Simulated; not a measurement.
# AgCrSe2, a composed functional: a self-consistent calculation at fixed positions

Program: an electronic-structure code (development build), plane waves with its own PAW datasets. The cell is strained, with displaced atoms. It was generated, and needn't be a real material.

## Input

Lengths are in Å, energies in eV and positions fractional. Keys for the starting density, mixing and convergence are left out.

```yaml
crystal:
  lattice:
    - [1.857173, 3.282612, -0.028999]
    - [-1.91027, 3.313268, 0.027471]
    - [-1.999823, 1.112962, 7.085403]
  atoms:
    - { symbol: Ag, position: [0.118119, 0.72377, 0.468936], spin: 0.0 }
    - { symbol: Cr, position: [0.024313, 0.019886, 0.017986], spin: 3.0 }
    - { symbol: Se, position: [0.397366, 0.400523, 0.806576], spin: 0.0 }
    - { symbol: Se, position: [0.703406, 0.545548, 0.206677], spin: 0.0 }
kpoints:
  mp_grid: { grid: [3, 4, 2], shift: [0, 0, 0] }
magnetization:
  spin_polarized: true
scf:
  occupations: { method: cold, width: 0.0229 }
  lower_state_search: full
hamiltonian:
  pseudopotentials: { kind: paw }
  xc:
    exchange: hjs_pbesol
    correlation: pbesol
    exx: { coeff: 0.349, omega: 0.236 }
basis:
  ecutwfc: 420
```

## Result

The hybrid ran on the mesh above. Its free energy and density were then corrected to a 6×6×3 mesh, by adding the change that a PBEsol run showed between the two meshes.

- Free energy: -21801.7415 eV per cell, -5450.4354 eV per atom (its zero depends on the PAW datasets)
- Valence electrons: 65
- Spin: collinear
- Total spin moment of the cell: about 2.9 μB

Electrons near each atom are the smooth valence density's integral over a sphere (radii in Å: Ag 1.40, Cr 1.40, Se 1.40). The spheres may overlap, only waves up to 11 Å⁻¹ are summed, and the values aren't ionic charges. The spin moments are the program's own, from other spheres that don't overlap.

| Atom | Electrons | Spin moment, μB |
|---|---|---|
| Ag 1 | 18.00 | -0.02 |
| Cr 2 | 13.18 | 3.02 |
| Se 3 | 15.18 | -0.18 |
| Se 4 | 15.18 | -0.12 |

Long-wave Fourier components of the smooth valence density, as its integral over the cell times exp(-iG·r), in electrons:

| h k l | d, Å | Re | Im |
|---|---|---|---|
| 0 0 1 | 7.055 | 4.68 | -5.16 |
| 0 0 2 | 3.527 | 3.58 | 4.67 |
| 0 1 1 | 3.267 | 17.4 | -14.4 |
| 1 1 0 | 3.259 | 20.2 | 7.99 |
| 1 0 0 | 3.197 | 6.95 | -6.36 |
| 1 1 1 | 3.148 | -15.7 | -12.0 |
| 1 0 -1 | 3.128 | -18.8 | 16.0 |
| 0 1 0 | 3.122 | -12.5 | 8.26 |
| 0 1 2 | 2.829 | 22.5 | 8.96 |
| 1 1 -1 | 2.800 | 20.8 | -12.2 |
| 1 0 1 | 2.736 | 9.82 | -0.43 |
| 1 0 -2 | 2.610 | 12.9 | -9.56 |
| 1 1 2 | 2.600 | -4.02 | 10.2 |
| 0 1 -1 | 2.567 | -5.26 | -14.2 |

This state isn't known to be the ground state.
